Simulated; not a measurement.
# AuPbTb, r2SCAN: a self-consistent calculation at fixed positions

Program: an electronic-structure code (development build), plane waves with its own PAW datasets. The cell is strained, with displaced atoms. It was generated, and needn't be a real material.

## Input

Lengths are in Å, energies in eV and positions fractional. Keys for the starting density, mixing and convergence are left out.

```yaml
crystal:
  lattice:
    - [0.042578, 3.336451, 3.294519]
    - [3.558871, -0.040774, 3.377872]
    - [3.492569, 3.353501, 0.025528]
  atoms:
    - { symbol: Au, position: [0.225519, 0.257186, 0.252708] }
    - { symbol: Pb, position: [0.992729, 0.025993, 0.979575] }
    - { symbol: Tb, position: [0.499204, 0.47523, 0.520806] }
kpoints:
  mp_grid: { grid: [5, 5, 5], shift: [0.0, 0.0, 0.0] }
magnetization:
  spin_polarized: false
scf:
  occupations: { method: tetrahedron }
hamiltonian:
  pseudopotentials: { kind: paw }
  xc: r2scan
basis:
  ecutwfc: 500
```

## Result

- Free energy: -35037.7097 eV per cell, -11679.2366 eV per atom (its zero depends on the PAW datasets)
- Valence electrons: 52
- k-points at the start of the run: 63
- Spin: not polarised

Electrons near each atom are the smooth valence density's integral over a sphere (radii in Å: Au 1.40, Pb 1.40, Tb 1.40). The spheres may overlap, only waves up to 11 Å⁻¹ are summed, and the values aren't ionic charges.

| Atom | Electrons |
|---|---|
| Au 1 | 18.03 |
| Pb 2 | 12.17 |
| Tb 3 | 16.81 |

Long-wave Fourier components of the smooth valence density, as its integral over the cell times exp(-iG·r), in electrons:

| h k l | d, Å | Re | Im |
|---|---|---|---|
| 0 1 0 | 3.994 | -4.89 | -18.1 |
| 1 1 1 | 3.929 | -5.55 | 13.9 |
| 0 0 1 | 3.893 | -4.42 | -11.2 |
| 1 0 0 | 3.864 | -2.06 | -13.6 |
| 0 1 1 | 3.503 | 8.35 | 0.85 |
| 1 0 1 | 3.365 | 7.95 | -1.90 |
| 1 1 0 | 3.322 | 7.81 | -0.35 |
| 1 2 1 | 2.450 | 24.8 | 1.35 |
| 1 -1 0 | 2.435 | 24.4 | 1.62 |
| 1 1 2 | 2.419 | 24.5 | 0.53 |
| 0 1 -1 | 2.385 | 23.5 | 0.81 |
| 1 0 -1 | 2.373 | 23.8 | 2.36 |
| 2 1 1 | 2.344 | 23.3 | 2.81 |
| 0 2 1 | 2.120 | -2.77 | 5.15 |

This state isn't known to be the ground state.
